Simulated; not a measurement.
# TbO2, PBEsol: a self-consistent calculation at fixed positions

Program: an electronic-structure code (development build), plane waves with its own PAW datasets. The cell is a known structure type with other elements put in, then strained and with its atoms displaced. It was generated, and needn't be a real material.

## Input

Lengths are in Å, energies in eV and positions fractional. Keys for the starting density, mixing and convergence are left out.

```yaml
crystal:
  lattice:
    - [0.018212, 2.679888, 2.645193]
    - [2.671379, 0.00694, 2.656466]
    - [2.684419, 2.704201, -0.006101]
  atoms:
    - { symbol: Tb, position: [0.017716, 0.001981, 0.993315] }
    - { symbol: O, position: [0.22712, 0.2982, 0.170396] }
    - { symbol: O, position: [0.753627, 0.732759, 0.72093] }
kpoints:
  mp_grid: { grid: [6, 6, 6], shift: [0.5, 0.0, 0.0] }
magnetization:
  spin_polarized: true
  magnetic_field: -349.68
scf:
  occupations: { method: fermi_dirac, width: 0.0384 }
hamiltonian:
  pseudopotentials: { kind: paw }
  xc: pbesol
basis:
  ecutwfc: 420
```

## Result

- Free energy: -10963.0740 eV per cell, -3654.3580 eV per atom (its zero depends on the PAW datasets)
- Energy extrapolated to zero smearing: -10963.0738 eV per cell
- Valence electrons: 31
- k-points at the start of the run: 108
- Spin: collinear
- Total spin moment of the cell: about -7.0 μB

Electrons near each atom are the smooth valence density's integral over a sphere (radii in Å: Tb 1.40, O 0.95). The spheres may overlap, only waves up to 11 Å⁻¹ are summed, and the values aren't ionic charges. The spin moments are the program's own, from other spheres that don't overlap.

| Atom | Electrons | Spin moment, μB |
|---|---|---|
| Tb 1 | 16.93 | -6.18 |
| O 2 | 5.67 | -0.32 |
| O 3 | 5.65 | -0.33 |

Long-wave Fourier components of the smooth valence density, as its integral over the cell times exp(-iG·r), in electrons:

| h k l | d, Å | Re | Im |
|---|---|---|---|
| 0 0 1 | 3.100 | 13.1 | 0.99 |
| 1 1 1 | 3.091 | 11.3 | -1.04 |
| 0 1 0 | 3.080 | 9.80 | 0.04 |
| 1 0 0 | 3.063 | 12.3 | -1.23 |
| 1 0 1 | 2.688 | 2.95 | -3.92 |
| 0 1 1 | 2.669 | 2.31 | -1.71 |
| 1 1 0 | 2.654 | 2.03 | -0.98 |
| 1 1 2 | 1.905 | 11.4 | 3.04 |
| 0 1 -1 | 1.895 | 11.6 | -2.59 |
| 1 2 1 | 1.884 | 12.1 | 0.48 |
| 1 -1 0 | 1.883 | 12.0 | 0.16 |
| 2 1 1 | 1.883 | 11.8 | 0.65 |
| 1 0 -1 | 1.880 | 12.0 | -2.56 |
| 1 0 2 | 1.626 | 4.11 | -1.25 |

This state isn't known to be the ground state. An open f shell has many self-consistent states, and a run often ends in a higher one.
